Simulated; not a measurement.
# Ni8B2Nd2, a composed functional: a self-consistent calculation at fixed positions

Program: an electronic-structure code (development build), plane waves with its own PAW datasets. The cell is disordered. It was generated, and needn't be a real material.

## Input

Lengths are in Å, energies in eV and positions fractional. Keys for the starting density, mixing and convergence are left out.

```yaml
crystal:
  lattice:
    - [5.193025, -0.151371, 0.416375]
    - [-0.522264, 5.710202, 0.655146]
    - [-0.802946, 0.089758, 5.741484]
  atoms:
    - { symbol: Ni, position: [0.551566, 0.764828, 0.960021] }
    - { symbol: Ni, position: [0.152915, 0.196409, 0.273993] }
    - { symbol: B, position: [0.684093, 0.215979, 0.918065] }
    - { symbol: B, position: [0.338369, 0.197141, 0.968955] }
    - { symbol: Nd, position: [0.010836, 0.573509, 0.928565] }
    - { symbol: Nd, position: [0.456681, 0.485327, 0.607851] }
    - { symbol: Ni, position: [0.910026, 0.025622, 0.748777] }
    - { symbol: Ni, position: [0.194013, 0.800237, 0.303256] }
    - { symbol: Ni, position: [0.377486, 0.998004, 0.64471] }
    - { symbol: Ni, position: [0.6032, 0.997682, 0.255374] }
    - { symbol: Ni, position: [0.582107, 0.398847, 0.176375] }
    - { symbol: Ni, position: [0.935165, 0.38393, 0.511944] }
kpoints:
  mp_grid: { grid: [4, 3, 3], shift: [0.0, 0.5, 0.0] }
magnetization:
  spin_polarized: false
scf:
  occupations: { method: gaussian, width: 0.0784 }
  lower_state_search: "off"
hamiltonian:
  pseudopotentials: { kind: paw }
  xc: { exchange: { rpw86: 0.42, b88: 0.58 }, correlation: pbesol }
basis:
  ecutwfc: 420
```

## Result

- Free energy: -61964.8417 eV per cell, -5163.7368 eV per atom (its zero depends on the PAW datasets)
- Energy extrapolated to zero smearing: -61964.7811 eV per cell
- Valence electrons: 178
- k-points at the start of the run: 19
- Spin: not polarised

Electrons near each atom are the smooth valence density's integral over a sphere (radii in Å: Ni 1.38, B 1.15, Nd 1.40). The spheres may overlap, only waves up to 11 Å⁻¹ are summed, and the values aren't ionic charges.

| Atom | Electrons |
|---|---|
| Ni 1 | 17.82 |
| Ni 2 | 17.81 |
| B 3 | 2.90 |
| B 4 | 2.83 |
| Nd 5 | 11.73 |
| Nd 6 | 11.81 |
| Ni 7 | 17.60 |
| Ni 8 | 17.56 |
| Ni 9 | 17.68 |
| Ni 10 | 17.68 |
| Ni 11 | 18.05 |
| Ni 12 | 17.72 |

Long-wave Fourier components of the smooth valence density, as the integral over the cell of the density times exp(-iG·r), in electrons:

| h k l | d, Å | Re | Im |
|---|---|---|---|
| 0 0 1 | 5.735 | -6.02 | -15.0 |
| 0 1 0 | 5.684 | 16.3 | -7.24 |
| 1 0 0 | 5.175 | -12.4 | -5.10 |
| 0 1 1 | 4.340 | -13.7 | 23.2 |
| 1 -1 0 | 4.039 | -13.9 | 5.78 |
| 1 0 -1 | 3.930 | -6.86 | 5.99 |
| 0 1 -1 | 3.790 | 4.44 | 14.0 |
| 1 0 1 | 3.760 | -27.2 | 25.6 |
| 1 1 0 | 3.645 | 0.11 | -24.1 |
| 1 -1 -1 | 3.526 | 27.7 | -0.53 |
| 1 1 1 | 3.156 | 0.67 | 9.22 |
| 1 -1 1 | 3.116 | 3.71 | 12.3 |
| 1 1 -1 | 3.002 | -2.73 | 11.4 |
| 0 0 2 | 2.868 | -29.3 | -5.80 |

This state isn't known to be the ground state. Spin polarisation was switched off, and a magnetic state may lie much lower.
